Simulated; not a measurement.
# Hf4, a composed functional: a self-consistent calculation at fixed positions

Program: an electronic-structure code (development build), plane waves with its own PAW datasets. The cell is strained, with displaced atoms. It was generated, and needn't be a real material.

## Input

Lengths are in Å, energies in eV and positions fractional. Keys for the starting density, mixing and convergence are left out.

```yaml
crystal:
  lattice:
    - [4.694797, 2.652367, -0.018698]
    - [-1.658677, 2.814738, 0.016463]
    - [1.490244, 2.74757, 5.322963]
  atoms:
    - { symbol: Hf, position: [0.025499, 0.289909, 0.256175] }
    - { symbol: Hf, position: [0.529436, 0.791286, 0.272478] }
    - { symbol: Hf, position: [0.456843, 0.147905, 0.773958] }
    - { symbol: Hf, position: [0.916171, 0.61535, 0.758967] }
kpoints:
  mp_grid: { grid: [3, 4, 2], shift: [0, 0, 0] }
magnetization:
  spin_polarized: false
scf:
  occupations: { method: fermi_dirac }
hamiltonian:
  pseudopotentials: { kind: paw }
  xc:
    exchange: pbe
    correlation: pbe
    exx: { coeff: 0.215, omega: 0.304 }
basis:
  ecutwfc: 420
```

## Result

The hybrid ran on the mesh above. Its free energy and density were then corrected to a 4×6×4 mesh, by adding the change that a PBE run showed between the two meshes.

- Free energy: -62885.7005 eV per cell, -15721.4251 eV per atom (its zero depends on the PAW datasets)
- Valence electrons: 104
- k-points at the start of the run: 14
- Spin: not polarised

Electrons near each atom are the smooth valence density's integral over a sphere (radii in Å: Hf 1.40). The spheres may overlap, only waves up to 11 Å⁻¹ are summed, and the values aren't ionic charges.

| Atom | Electrons |
|---|---|
| Hf 1 | 23.90 |
| Hf 2 | 23.88 |
| Hf 3 | 23.95 |
| Hf 4 | 23.91 |

Long-wave Fourier components of the smooth valence density, as its integral over the cell times exp(-iG·r), in electrons:

| h k l | d, Å | Re | Im |
|---|---|---|---|
| 0 0 1 | 5.324 | 0.61 | -0.04 |
| 1 0 0 | 4.823 | -2.08 | 5.71 |
| 1 0 1 | 4.797 | -4.61 | -2.94 |
| 0 1 1 | 3.131 | 2.51 | -6.06 |
| 0 1 0 | 3.114 | -2.48 | -2.53 |
| 1 0 -1 | 2.973 | 3.77 | 1.26 |
| 1 0 2 | 2.956 | 0.10 | -11.1 |
| 1 -1 0 | 2.817 | -14.1 | 1.86 |
| 1 1 1 | 2.771 | -44.4 | -11.0 |
| 2 0 1 | 2.696 | -33.1 | -5.49 |
| 0 0 2 | 2.662 | -62.0 | 12.2 |
| 1 -1 -1 | 2.502 | -59.0 | 2.02 |
| 1 -1 1 | 2.477 | 56.8 | -13.2 |
| 1 1 2 | 2.463 | 39.5 | 7.52 |

This state isn't known to be the ground state.
